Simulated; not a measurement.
# Yb4Ca2Cr4, PBE: a self-consistent calculation at fixed positions

Program: an electronic-structure code (development build), plane waves with its own PAW datasets. The cell is a known structure type with other elements put in, at an estimated volume. It was generated, and needn't be a real material.

## Input

Lengths are in Å, energies in eV and positions fractional. Keys for the starting density, mixing and convergence are left out.

```yaml
crystal:
  lattice:
    - [4.37240203, 0.0, 0.0]
    - [0.0, 4.37240203, 0.0]
    - [0.0, 0.0, 10.78960875]
  atoms:
    - { symbol: Yb, position: [0.25, 0.25, 0.368], spin: 1.0 }
    - { symbol: Yb, position: [0.75, 0.75, 0.632], spin: -1.0 }
    - { symbol: Ca, position: [0.25, 0.25, 0.749], spin: 0.0 }
    - { symbol: Ca, position: [0.75, 0.75, 0.251], spin: 0.0 }
    - { symbol: Cr, position: [0.25, 0.25, 0.108], spin: 3.0 }
    - { symbol: Cr, position: [0.75, 0.75, 0.892], spin: -3.0 }
    - { symbol: Yb, position: [0.75, 0.25, 0.0], spin: 1.0 }
    - { symbol: Yb, position: [0.25, 0.75, 0.0], spin: -1.0 }
    - { symbol: Cr, position: [0.75, 0.25, 0.5], spin: 3.0 }
    - { symbol: Cr, position: [0.25, 0.75, 0.5], spin: -3.0 }
kpoints:
  mp_grid: { grid: [4, 4, 2], shift: [0.5, 0.5, 0.5] }
magnetization:
  spin_polarized: true
scf:
  occupations: { method: fermi_dirac, width: 0.0512 }
hamiltonian:
  pseudopotentials: { kind: paw }
  xc: pbe
basis:
  ecutwfc: 420
```

## Result

- Free energy: -72313.4593 eV per cell, -7231.3459 eV per atom (its zero depends on the PAW datasets)
- Energy extrapolated to zero smearing: -72313.4030 eV per cell
- Valence electrons: 172
- k-points at the start of the run: 4
- Spin: collinear
- Total spin moment of the cell: about -6.2 μB

Electrons near each atom are the smooth valence density's integral over a sphere (radii in Å: Yb 1.40, Ca 1.40, Cr 1.40). The spheres may overlap, only waves up to 11 Å⁻¹ are summed, and the values aren't ionic charges. The spin moments are the program's own, from other spheres that don't overlap.

| Atom | Electrons | Spin moment, μB |
|---|---|---|
| Yb 1 | 22.42 | -0.02 |
| Yb 2 | 22.42 | -0.02 |
| Ca 3 | 8.49 | 0.06 |
| Ca 4 | 8.49 | 0.06 |
| Cr 5 | 13.66 | -2.57 |
| Cr 6 | 13.66 | -2.57 |
| Yb 7 | 22.68 | -0.33 |
| Yb 8 | 22.68 | -0.31 |
| Cr 9 | 13.38 | 2.87 |
| Cr 10 | 13.38 | -2.85 |

Long-wave Fourier components of the smooth valence density, as its integral over the cell times exp(-iG·r), in electrons:

| h k l | d, Å | Re | Im |
|---|---|---|---|
| 0 0 1 | 10.790 | 8.94 | 0.00 |
| 0 0 2 | 5.395 | 51.9 | 0.00 |
| 0 1 1 | 4.052 | -28.1 | -0.01 |
| 0 1 -1 | 4.052 | 28.1 | -0.01 |
| 1 0 1 | 4.052 | -28.1 | 0.01 |
| 1 0 -1 | 4.052 | 28.1 | 0.01 |
| 0 0 3 | 3.596 | 34.8 | 0.00 |
| 0 1 2 | 3.397 | 15.0 | -0.01 |
| 0 1 -2 | 3.397 | -15.0 | -0.01 |
| 1 0 2 | 3.397 | 15.0 | 0.01 |
| 1 0 -2 | 3.397 | -15.0 | 0.01 |
| 1 1 0 | 3.092 | -11.6 | 0.00 |
| 1 -1 0 | 3.092 | 11.6 | 0.00 |
| 1 1 1 | 2.972 | 21.5 | 0.00 |

This state isn't known to be the ground state.
